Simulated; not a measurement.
# Sm3Pd3Tl3, r2SCAN: a self-consistent calculation at fixed positions

Program: an electronic-structure code (development build), plane waves with its own PAW datasets. The cell is strained, with displaced atoms. It was generated, and needn't be a real material.

## Input

Lengths are in Å, energies in eV and positions fractional. Keys for the starting density, mixing and convergence are left out.

```yaml
crystal:
  lattice:
    - [7.814331, 0.098401, 0.147186]
    - [-3.821948, 6.682623, -0.06963]
    - [0.07262, 0.002258, 3.972098]
  atoms:
    - { symbol: Sm, position: [0.561815, 0.001941, 0.462659] }
    - { symbol: Sm, position: [0.42565, 0.42755, 0.41038] }
    - { symbol: Sm, position: [0.01336, 0.598878, 0.462775] }
    - { symbol: Pd, position: [0.977865, 0.982475, 0.563023] }
    - { symbol: Tl, position: [0.254143, 0.000583, 0.987572] }
    - { symbol: Tl, position: [0.73146, 0.724887, 0.029296] }
    - { symbol: Tl, position: [0.98927, 0.247593, 0.953205] }
    - { symbol: Pd, position: [0.360264, 0.696337, 0.926637] }
    - { symbol: Pd, position: [0.680011, 0.345581, 0.001854] }
kpoints:
  mp_grid: { grid: [3, 3, 5], shift: [0.5, 0.0, 0.5] }
magnetization:
  spin_polarized: false
scf:
  occupations: { method: fermi_dirac }
  lower_state_search: standard
hamiltonian:
  pseudopotentials: { kind: paw }
  xc: r2scan
basis:
  ecutwfc: 500
```

## Result

- Free energy: -80097.4961 eV per cell, -8899.7218 eV per atom (its zero depends on the PAW datasets)
- Energy extrapolated to zero smearing: -80097.2339 eV per cell
- Valence electrons: 141
- k-points at the start of the run: 23
- Spin: not polarised

Electrons near each atom are the smooth valence density's integral over a sphere (radii in Å: Sm 1.40, Pd 1.40, Tl 1.40). The spheres may overlap, only waves up to 11 Å⁻¹ are summed, and the values aren't ionic charges.

| Atom | Electrons |
|---|---|
| Sm 1 | 13.74 |
| Sm 2 | 13.75 |
| Sm 3 | 13.68 |
| Pd 4 | 17.41 |
| Tl 5 | 11.47 |
| Tl 6 | 11.53 |
| Tl 7 | 11.44 |
| Pd 8 | 17.40 |
| Pd 9 | 17.40 |

Long-wave Fourier components of the smooth valence density, as its integral over the cell times exp(-iG·r), in electrons:

| h k l | d, Å | Re | Im |
|---|---|---|---|
| 1 0 0 | 6.829 | -2.91 | 3.06 |
| 0 1 0 | 6.730 | 1.51 | 5.39 |
| 1 -1 0 | 6.681 | -0.77 | -1.93 |
| 0 0 1 | 3.970 | 9.46 | 2.23 |
| 1 1 0 | 3.933 | 20.6 | -3.93 |
| 2 -1 0 | 3.904 | 19.2 | -0.17 |
| 1 -2 0 | 3.849 | 15.1 | 3.14 |
| 1 0 1 | 3.482 | -7.43 | 10.8 |
| 1 -1 1 | 3.461 | -15.7 | -1.60 |
| 0 1 1 | 3.420 | -13.9 | 5.52 |
| 0 1 -1 | 3.419 | -7.18 | -11.0 |
| 2 0 0 | 3.415 | 16.4 | 5.27 |
| 1 0 -1 | 3.385 | -15.6 | -5.85 |
| 1 -1 -1 | 3.367 | -1.29 | -0.33 |

This state isn't known to be the ground state.
